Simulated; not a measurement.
# PK, r2SCAN: a self-consistent calculation at fixed positions

Program: an electronic-structure code (development build), plane waves with its own PAW datasets. The cell is a known structure type with other elements put in, then strained and with its atoms displaced. It was generated, and needn't be a real material.

## Input

Lengths are in Å, energies in eV and positions fractional. Keys for the starting density, mixing and convergence are left out.

```yaml
crystal:
  lattice:
    - [-0.038187, 4.108959, 0.054929]
    - [4.145707, -0.038187, 0.126402]
    - [1.954233, 1.992136, -3.234836]
  atoms:
    - { symbol: P, position: [0.398206, 0.374102, 0.177716] }
    - { symbol: K, position: [0.009549, 0.969858, 0.99677] }
kpoints:
  mp_grid: { grid: [5, 5, 5], shift: [0.0, 0.5, 0.5] }
magnetization:
  spin_polarized: false
scf:
  occupations: { method: fermi_dirac, width: 0.0331 }
  lower_state_search: "off"
hamiltonian:
  pseudopotentials: { kind: paw }
  xc: r2scan
basis:
  ecutwfc: 500
```

## Result

- Free energy: -2299.5326 eV per cell, -1149.7663 eV per atom (its zero depends on the PAW datasets)
- Energy extrapolated to zero smearing: -2299.5218 eV per cell
- Valence electrons: 14
- k-points at the start of the run: 63
- Spin: not polarised

Electrons near each atom are the smooth valence density's integral over a sphere (radii in Å: P 1.39, K 1.40). The spheres may overlap, only waves up to 11 Å⁻¹ are summed, and the values aren't ionic charges.

| Atom | Electrons |
|---|---|
| P 1 | 4.07 |
| K 2 | 7.98 |

Long-wave Fourier components of the smooth valence density, as its integral over the cell times exp(-iG·r), in electrons:

| h k l | d, Å | Re | Im |
|---|---|---|---|
| 0 1 0 | 3.613 | 4.02 | -0.63 |
| 1 0 0 | 3.536 | 3.87 | -1.74 |
| 1 0 1 | 3.451 | 3.64 | 0.81 |
| 0 1 1 | 3.421 | 3.36 | 1.89 |
| 0 0 1 | 3.320 | 6.39 | -1.84 |
| 1 -1 0 | 2.945 | 6.40 | -1.47 |
| 1 1 1 | 2.887 | 6.28 | 1.23 |
| 1 1 0 | 2.248 | 3.66 | 1.05 |
| 1 -1 1 | 2.229 | 3.64 | -1.35 |
| 1 -1 -1 | 2.178 | 3.61 | -0.48 |
| 1 1 2 | 2.115 | 3.57 | 0.21 |
| 0 2 1 | 2.070 | 3.26 | 1.41 |
| 2 0 1 | 2.054 | 3.44 | -0.24 |
| 0 1 -1 | 2.003 | 3.05 | 0.26 |

This state isn't known to be the ground state.
